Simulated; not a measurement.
# Ba3MgNb2O9, PBEsol: a self-consistent calculation at fixed positions

Program: an electronic-structure code (development build), plane waves with its own PAW datasets. The cell is a slab in vacuum. It was generated, and needn't be a real material.

## Input

Lengths are in Å, energies in eV and positions fractional. Keys for the starting density, mixing and convergence are left out.

```yaml
crystal:
  lattice:
    - [7.1112, 0.0, 0.0]
    - [0.033433, 5.994049, 0.0]
    - [0.0, 0.0, 21.53172971]
  atoms:
    - { symbol: Ba, position: [0.668613, 0.223367, 0.44162008] }
    - { symbol: Ba, position: [0.351974, 0.22317, 0.60315264] }
    - { symbol: Ba, position: [0.997864, 0.701876, 0.52029318] }
    - { symbol: Mg, position: [0.50254, 0.707121, 0.50906767] }
    - { symbol: Nb, position: [0.183132, 0.200401, 0.43509453] }
    - { symbol: Nb, position: [0.823925, 0.197494, 0.60385078] }
    - { symbol: O, position: [0.007485, 0.217504, 0.51806178] }
    - { symbol: O, position: [0.006826, 0.947499, 0.3985829] }
    - { symbol: O, position: [0.988283, 0.46538, 0.39476624] }
    - { symbol: O, position: [0.338461, 0.709293, 0.60523376] }
    - { symbol: O, position: [0.335221, 0.469516, 0.47741834] }
    - { symbol: O, position: [0.32733, 0.94969, 0.48116018] }
    - { symbol: O, position: [0.669365, 0.963161, 0.56233736] }
    - { symbol: O, position: [0.684475, 0.717303, 0.44149706] }
    - { symbol: O, position: [0.679935, 0.474976, 0.55793859] }
kpoints:
  mp_grid: { grid: [3, 3, 1], shift: [0.5, 0.5, 0.0] }
magnetization:
  spin_polarized: false
scf:
  occupations: { method: fermi_dirac, width: 0.1127 }
  lower_state_search: "off"
hamiltonian:
  pseudopotentials: { kind: paw }
  xc: pbesol
efield:
  axis: 3
  dipole_correction: true
basis:
  ecutwfc: 420
```

## Result

- Free energy: -33537.7232 eV per cell, -2235.8482 eV per atom (its zero depends on the PAW datasets)
- Energy extrapolated to zero smearing: -33537.3894 eV per cell
- Valence electrons: 120
- k-points at the start of the run: 5
- Spin: not polarised

Electrons near each atom are the smooth valence density's integral over a sphere (radii in Å: Ba 1.40, Mg 1.40, Nb 1.40, O 0.95). The spheres may overlap, only waves up to 11 Å⁻¹ are summed, and the values aren't ionic charges.

| Atom | Electrons |
|---|---|
| Ba 1 | 7.32 |
| Ba 2 | 7.32 |
| Ba 3 | 7.34 |
| Mg 4 | 9.72 |
| Nb 5 | 11.14 |
| Nb 6 | 11.17 |
| O 7 | 5.53 |
| O 8 | 5.39 |
| O 9 | 5.34 |
| O 10 | 5.38 |
| O 11 | 5.58 |
| O 12 | 5.58 |
| O 13 | 5.53 |
| O 14 | 5.43 |
| O 15 | 5.50 |

Long-wave Fourier components of the smooth valence density, as its integral over the cell times exp(-iG·r), in electrons:

| h k l | d, Å | Re | Im |
|---|---|---|---|
| 0 0 1 | 21.532 | -107 | 4.59 |
| 0 0 2 | 10.766 | 73.8 | -5.59 |
| 0 0 3 | 7.177 | -34.0 | 2.17 |
| 1 0 0 | 7.111 | 0.91 | 1.05 |
| 1 0 1 | 6.752 | -2.99 | -9.23 |
| 1 0 -1 | 6.752 | 4.33 | 7.95 |
| 0 1 0 | 5.994 | 2.43 | -10.8 |
| 1 0 2 | 5.934 | 2.56 | 12.4 |
| 1 0 -2 | 5.934 | -11.6 | -13.6 |
| 0 1 1 | 5.774 | 0.29 | 8.61 |
| 0 1 -1 | 5.774 | -3.55 | 6.94 |
| 0 0 4 | 5.383 | 1.53 | 3.47 |
| 0 1 2 | 5.237 | -2.11 | -1.02 |
| 0 1 -2 | 5.237 | 1.31 | 0.66 |

This state isn't known to be the ground state.
